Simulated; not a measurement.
# TiSi2, a composed functional: a self-consistent calculation at fixed positions

Program: an electronic-structure code (development build), plane waves with its own PAW datasets. The cell matches entry 1009012 of the Crystallography Open Database, at 1.020 times its volume per atom.

## Input

Lengths are in Å, energies in eV and positions fractional. Keys for the starting density, mixing and convergence are left out.

```yaml
crystal:
  lattice:
    - [0.0, 2.40522462, 4.56886987]
    - [2.2285697, 0.0, 4.56886987]
    - [2.2285697, 2.40522462, 0.0]
  atoms:
    - { symbol: Ti, position: [0.0, 0.0, 0.0], spin: 1.0 }
    - { symbol: Si, position: [0.322, 0.322, 0.678] }
    - { symbol: Si, position: [0.678, 0.678, 0.322] }
kpoints:
  mp_grid: { grid: [4, 4, 4], shift: [0, 0, 0] }
magnetization:
  spin_polarized: true
scf:
  occupations: { method: fermi_dirac }
hamiltonian:
  pseudopotentials: { kind: paw }
  xc: { preset: r2scan0, exx: 0.21 }
basis:
  ecutwfc: 500
```

## Result

The hybrid ran on the mesh above. Its free energy and density were then corrected to a 6×6×6 mesh, by adding the change that an r2SCAN run showed between the two meshes.

- Free energy: -3781.3673 eV per cell, -1260.4558 eV per atom (its zero depends on the PAW datasets)
- Valence electrons: 20
- k-points at the start of the run: 18
- Spin: collinear
- Total spin moment of the cell: about 0.2 μB

Electrons near each atom are the smooth valence density's integral over a sphere (radii in Å: Ti 1.40, Si 1.40). The spheres may overlap, only waves up to 11 Å⁻¹ are summed, and the values aren't ionic charges. The spin moments are the program's own, from other spheres that don't overlap.

| Atom | Electrons | Spin moment, μB |
|---|---|---|
| Ti 1 | 10.73 | 0.08 |
| Si 2 | 3.29 | 0.03 |
| Si 3 | 3.29 | 0.03 |

Long-wave Fourier components of the smooth valence density, as its integral over the cell times exp(-iG·r), in electrons:

| h k l | d, Å | Re | Im |
|---|---|---|---|
| 1 1 0 | 4.569 | 6.55 | 0.00 |
| 0 0 1 | 3.078 | 6.39 | 0.00 |
| 0 1 0 | 3.078 | 6.39 | 0.00 |
| 1 0 0 | 3.078 | 6.39 | 0.00 |
| 1 1 1 | 3.078 | 6.39 | 0.00 |
| 1 0 1 | 2.405 | 6.60 | 0.00 |
| 2 2 0 | 2.284 | 5.38 | 0.00 |
| 1 1 -1 | 2.229 | 5.73 | 0.00 |
| 1 2 0 | 2.229 | 5.73 | 0.00 |
| 2 1 0 | 2.229 | 5.73 | 0.00 |
| 2 2 1 | 2.229 | 5.73 | 0.00 |
| 0 1 1 | 2.229 | 5.68 | 0.00 |
| 0 1 -1 | 2.128 | 4.92 | 0.00 |
| 2 1 1 | 2.128 | 4.92 | 0.00 |

This state isn't known to be the ground state.
